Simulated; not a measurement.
# Fe2Ti2O6, PBE +U: a self-consistent calculation at fixed positions

Program: an electronic-structure code (development build), plane waves with its own PAW datasets. The cell matches entry 1011033 of the Crystallography Open Database, at 0.987 times its volume per atom.

## Input

Lengths are in Å, energies in eV and positions fractional. Keys for the starting density, mixing and convergence are left out.

```yaml
crystal:
  lattice:
    - [5.4955032, 0.0, 0.0]
    - [3.16542976, 4.49228515, 0.0]
    - [3.16542976, 1.64186123, 4.18149055]
  atoms:
    - { symbol: Fe, position: [0.358, 0.358, 0.358], spin: 4.0 }
    - { symbol: Fe, position: [0.642, 0.642, 0.642], spin: 4.0 }
    - { symbol: Ti, position: [0.142, 0.142, 0.142], spin: 1.0 }
    - { symbol: Ti, position: [0.858, 0.858, 0.858], spin: 1.0 }
    - { symbol: O, position: [0.555, 0.945, 0.25] }
    - { symbol: O, position: [0.25, 0.555, 0.945] }
    - { symbol: O, position: [0.945, 0.25, 0.555] }
    - { symbol: O, position: [0.445, 0.055, 0.75] }
    - { symbol: O, position: [0.75, 0.445, 0.055] }
    - { symbol: O, position: [0.055, 0.75, 0.445] }
kpoints:
  mp_grid: { grid: [4, 4, 4], shift: [0.5, 0.5, 0.5] }
magnetization:
  spin_polarized: true
scf:
  occupations: { method: methfessel_paxton, width: 0.0349 }
  lower_state_search: "off"
hamiltonian:
  pseudopotentials: { kind: paw }
  xc: pbe
  hubbard:
    projectors: all-electron-ortho-atomic
    sites: [{ species: Ti, l: d, u: 4.02, j: 0.43 }]
basis:
  ecutwfc: 420
```

## Result

- Free energy: -17365.3114 eV per cell, -1736.5311 eV per atom (its zero depends on the PAW datasets)
- Energy extrapolated to zero smearing: -17365.3112 eV per cell
- Valence electrons: 92
- k-points at the start of the run: 12
- Spin: collinear
- Total spin moment of the cell: about 8.0 μB

Electrons near each atom are the smooth valence density's integral over a sphere (radii in Å: Fe 1.40, Ti 1.40, O 0.95). The spheres may overlap, only waves up to 11 Å⁻¹ are summed, and the values aren't ionic charges. The spin moments are the program's own, from other spheres that don't overlap.

| Atom | Electrons | Spin moment, μB |
|---|---|---|
| Fe 1 | 15.95 | 3.28 |
| Fe 2 | 15.95 | 3.28 |
| Ti 3 | 11.50 | -0.01 |
| Ti 4 | 11.50 | -0.01 |
| O 5 | 5.76 | 0.11 |
| O 6 | 5.76 | 0.11 |
| O 7 | 5.76 | 0.11 |
| O 8 | 5.76 | 0.11 |
| O 9 | 5.76 | 0.11 |
| O 10 | 5.76 | 0.11 |

Long-wave Fourier components of the smooth valence density, as its integral over the cell times exp(-iG·r), in electrons:

| h k l | d, Å | Re | Im |
|---|---|---|---|
| 1 1 1 | 4.654 | 7.58 | 0.00 |
| 1 0 0 | 4.181 | -5.38 | 0.00 |
| 0 1 0 | 4.181 | -5.38 | 0.00 |
| 0 0 1 | 4.181 | -5.38 | 0.00 |
| 0 1 1 | 3.712 | -12.0 | 0.00 |
| 1 0 1 | 3.712 | -12.0 | 0.00 |
| 1 1 0 | 3.712 | -12.0 | 0.00 |
| 1 1 2 | 2.731 | -28.8 | 0.00 |
| 1 2 1 | 2.731 | -28.8 | 0.00 |
| 2 1 1 | 2.731 | -28.8 | 0.00 |
| 1 -1 0 | 2.530 | 21.2 | 0.00 |
| 0 1 -1 | 2.530 | 21.2 | 0.00 |
| 1 0 -1 | 2.530 | 21.2 | 0.00 |
| 1 2 2 | 2.355 | 1.92 | 0.00 |

This state isn't known to be the ground state.
